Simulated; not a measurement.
# O8Cl2Ga2, r2SCAN: a self-consistent calculation at fixed positions

Program: an electronic-structure code (development build), plane waves with its own PAW datasets. The cell is a known structure type with other elements put in, then strained and with its atoms displaced. It was generated, and needn't be a real material.

## Input

Lengths are in Å, energies in eV and positions fractional. Keys for the starting density, mixing and convergence are left out.

```yaml
crystal:
  lattice:
    - [0.019275, 3.990264, 0.022454]
    - [6.536164, -1.962958, -0.029506]
    - [2.120557, -0.026938, -6.434304]
  atoms:
    - { symbol: O, position: [0.137339, 0.252599, 0.478268] }
    - { symbol: O, position: [0.817382, 0.747552, 0.528086] }
    - { symbol: O, position: [0.23848, 0.494967, 0.857712] }
    - { symbol: O, position: [0.721491, 0.467381, 0.145714] }
    - { symbol: Cl, position: [0.085049, 0.220894, 0.795956] }
    - { symbol: Cl, position: [0.923319, 0.783908, 0.20846] }
    - { symbol: O, position: [0.341483, 0.734004, 0.193333] }
    - { symbol: O, position: [0.696906, 0.292001, 0.794316] }
    - { symbol: O, position: [0.060395, 0.103363, 0.135882] }
    - { symbol: O, position: [0.982596, 0.929035, 0.856314] }
    - { symbol: Ga, position: [0.19302, 0.371342, 0.171411] }
    - { symbol: Ga, position: [0.830269, 0.639166, 0.806517] }
kpoints:
  mp_grid: { grid: [5, 3, 3], shift: [0.5, 0.0, 0.0] }
magnetization:
  spin_polarized: false
scf:
  occupations: { method: fermi_dirac }
  lower_state_search: "off"
hamiltonian:
  pseudopotentials: { kind: paw }
  xc: r2scan
basis:
  ecutwfc: 500
```

## Result

- Free energy: -14272.7458 eV per cell, -1189.3955 eV per atom (its zero depends on the PAW datasets)
- Energy extrapolated to zero smearing: -14272.6901 eV per cell
- Valence electrons: 88
- k-points at the start of the run: 23
- Spin: not polarised

Electrons near each atom are the smooth valence density's integral over a sphere (radii in Å: O 0.95, Cl 1.28, Ga 1.40). The spheres may overlap, only waves up to 11 Å⁻¹ are summed, and the values aren't ionic charges.

| Atom | Electrons |
|---|---|
| O 1 | 5.42 |
| O 2 | 5.49 |
| O 3 | 5.65 |
| O 4 | 5.57 |
| Cl 5 | 6.37 |
| Cl 6 | 6.03 |
| O 7 | 5.46 |
| O 8 | 5.53 |
| O 9 | 5.55 |
| O 10 | 5.54 |
| Ga 11 | 12.51 |
| Ga 12 | 12.29 |

Long-wave Fourier components of the smooth valence density, as its integral over the cell times exp(-iG·r), in electrons:

| h k l | d, Å | Re | Im |
|---|---|---|---|
| 0 0 1 | 6.428 | 18.9 | 1.03 |
| 0 1 0 | 6.211 | -16.8 | -1.70 |
| 0 1 1 | 5.399 | -8.58 | -2.39 |
| 0 1 -1 | 3.894 | -3.50 | -1.53 |
| 1 0 0 | 3.813 | 25.3 | -0.80 |
| 1 -1 0 | 3.785 | 22.5 | 0.71 |
| 1 -1 -1 | 3.426 | -11.4 | 0.54 |
| 1 0 1 | 3.411 | -11.6 | 0.15 |
| 0 1 2 | 3.313 | 4.95 | -0.04 |
| 0 2 1 | 3.223 | 23.3 | 2.76 |
| 0 0 2 | 3.214 | -19.9 | -2.53 |
| 1 0 -1 | 3.162 | 19.2 | -6.37 |
| 1 -1 1 | 3.119 | 11.0 | -0.26 |
| 0 2 0 | 3.105 | -12.4 | 2.92 |

This state isn't known to be the ground state.
